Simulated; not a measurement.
# Sr2Y2Ag2Te6, r2SCAN: a self-consistent calculation at fixed positions

Program: an electronic-structure code (development build), plane waves with its own PAW datasets. The cell is disordered. It was generated, and needn't be a real material.

## Input

Lengths are in Å, energies in eV and positions fractional. Keys for the starting density, mixing and convergence are left out.

```yaml
crystal:
  lattice:
    - [7.117466, 0.798004, 0.898629]
    - [-0.17739, 7.267089, -0.880453]
    - [1.60968, -0.254957, 7.683342]
  atoms:
    - { symbol: Sr, position: [0.655446, 0.061752, 0.646051] }
    - { symbol: Sr, position: [0.639594, 0.234503, 0.231746] }
    - { symbol: "Y", position: [0.954079, 0.729539, 0.237168] }
    - { symbol: "Y", position: [0.168316, 0.050684, 0.949961] }
    - { symbol: Ag, position: [0.929941, 0.353498, 0.798262] }
    - { symbol: Ag, position: [0.061952, 0.187652, 0.388867] }
    - { symbol: Te, position: [0.243291, 0.597055, 0.811577] }
    - { symbol: Te, position: [0.298732, 0.919863, 0.506581] }
    - { symbol: Te, position: [0.228971, 0.534642, 0.438166] }
    - { symbol: Te, position: [0.539357, 0.667498, 0.161997] }
    - { symbol: Te, position: [0.725304, 0.561259, 0.598227] }
    - { symbol: Te, position: [0.837292, 0.802045, 0.876058] }
kpoints:
  mp_grid: { grid: [3, 3, 3], shift: [0.0, 0.0, 0.5] }
magnetization:
  spin_polarized: false
scf:
  occupations: { method: fermi_dirac }
  lower_state_search: "off"
hamiltonian:
  pseudopotentials: { kind: paw }
  xc: r2scan
basis:
  ecutwfc: 500
```

## Result

- Free energy: -72009.6658 eV per cell, -6000.8055 eV per atom (its zero depends on the PAW datasets)
- Energy extrapolated to zero smearing: -72009.5589 eV per cell
- Valence electrons: 176
- k-points at the start of the run: 14
- Spin: not polarised

Electrons near each atom are the smooth valence density's integral over a sphere (radii in Å: Sr 1.40, Y 1.40, Ag 1.40, Te 1.40). The spheres may overlap, only waves up to 11 Å⁻¹ are summed, and the values aren't ionic charges.

| Atom | Electrons |
|---|---|
| Sr 1 | 8.03 |
| Sr 2 | 7.97 |
| Y 3 | 8.70 |
| Y 4 | 8.71 |
| Ag 5 | 17.99 |
| Ag 6 | 18.00 |
| Te 7 | 14.09 |
| Te 8 | 14.16 |
| Te 9 | 14.18 |
| Te 10 | 14.12 |
| Te 11 | 14.12 |
| Te 12 | 14.16 |

Long-wave Fourier components of the smooth valence density, as its integral over the cell times exp(-iG·r), in electrons:

| h k l | d, Å | Re | Im |
|---|---|---|---|
| 0 0 1 | 7.308 | -19.0 | 12.1 |
| 0 1 0 | 7.174 | -16.8 | 14.3 |
| 1 0 0 | 6.781 | 25.0 | -3.59 |
| 1 0 1 | 6.096 | -8.65 | 30.4 |
| 0 1 -1 | 5.681 | 2.90 | 20.5 |
| 1 1 0 | 5.279 | 1.66 | -25.1 |
| 1 -1 1 | 4.743 | 12.7 | -21.4 |
| 0 1 1 | 4.697 | -0.50 | 2.64 |
| 1 -1 0 | 4.639 | -0.72 | 14.8 |
| 1 1 1 | 4.554 | -1.92 | 3.27 |
| 1 0 -1 | 4.302 | 11.0 | 2.67 |
| 1 1 -1 | 4.049 | 0.41 | 21.3 |
| 1 0 2 | 3.793 | 23.2 | 18.6 |
| 0 0 2 | 3.654 | -7.60 | 23.6 |

This state isn't known to be the ground state.
